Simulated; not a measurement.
# Ge3Zr2S2LiAl, a composed functional: a self-consistent calculation at fixed positions

Program: an electronic-structure code (development build), plane waves with its own PAW datasets. The cell is a stack of two films. It was generated, and needn't be a real material.

## Input

Lengths are in Å, energies in eV and positions fractional. Keys for the starting density, mixing and convergence are left out.

```yaml
crystal:
  lattice:
    - [4.062219, -0.002838, 0.009946]
    - [-0.002838, 4.068012, 0.000267]
    - [0.027715, 0.000744, 11.304814]
  atoms:
    - { symbol: Ge, position: [0.821322, 0.117544, 0.103318] }
    - { symbol: Ge, position: [0.378314, 0.637296, 0.096503] }
    - { symbol: Zr, position: [0.8677, 0.66473, 0.249731] }
    - { symbol: Zr, position: [0.323795, 0.083572, 0.526006] }
    - { symbol: S, position: [0.832105, 0.656558, 0.461787] }
    - { symbol: S, position: [0.327011, 0.105053, 0.322167] }
    - { symbol: Ge, position: [0.662611, 0.402948, 0.697558] }
    - { symbol: Li, position: [0.693486, 0.826767, 0.88196] }
    - { symbol: Al, position: [0.157373, 0.300405, 0.875935] }
kpoints:
  mp_grid: { grid: [5, 5, 2], shift: [0.5, 0.0, 0.5] }
magnetization:
  spin_polarized: false
scf:
  occupations: { method: fermi_dirac }
  lower_state_search: "off"
hamiltonian:
  pseudopotentials: { kind: paw }
  xc: { exchange: r2scan, correlation: pbe }
basis:
  ecutwfc: 500
```

## Result

- Free energy: -23856.2480 eV per cell, -2650.6942 eV per atom (its zero depends on the PAW datasets)
- Energy extrapolated to zero smearing: -23856.2115 eV per cell
- Valence electrons: 84
- k-points at the start of the run: 25
- Spin: not polarised

Electrons near each atom are the smooth valence density's integral over a sphere (radii in Å: Ge 1.40, Zr 1.40, S 1.32, Li 1.40, Al 1.40). The spheres may overlap, only waves up to 11 Å⁻¹ are summed, and the values aren't ionic charges.

| Atom | Electrons |
|---|---|
| Ge 1 | 13.06 |
| Ge 2 | 13.00 |
| Zr 3 | 10.19 |
| Zr 4 | 9.90 |
| S 5 | 5.49 |
| S 6 | 5.56 |
| Ge 7 | 12.76 |
| Li 8 | 2.66 |
| Al 9 | 1.71 |

Long-wave Fourier components of the smooth valence density, as its integral over the cell times exp(-iG·r), in electrons:

| h k l | d, Å | Re | Im |
|---|---|---|---|
| 0 0 1 | 11.305 | 2.49 | -15.2 |
| 0 0 2 | 5.652 | -1.20 | -23.9 |
| 0 1 0 | 4.068 | -3.88 | -0.93 |
| 1 0 0 | 4.062 | -7.33 | 11.8 |
| 1 0 1 | 3.829 | -2.21 | -4.13 |
| 0 1 1 | 3.828 | 9.79 | -0.81 |
| 0 1 -1 | 3.828 | -13.1 | 11.6 |
| 1 0 -1 | 3.817 | 4.82 | 12.8 |
| 0 0 3 | 3.768 | -5.17 | -15.3 |
| 1 0 2 | 3.306 | 3.35 | -6.91 |
| 0 1 2 | 3.302 | 7.32 | 4.58 |
| 0 1 -2 | 3.302 | 16.7 | -3.83 |
| 1 0 -2 | 3.291 | -7.61 | -18.9 |
| 1 -1 0 | 2.877 | 1.17 | -4.87 |

This state isn't known to be the ground state.
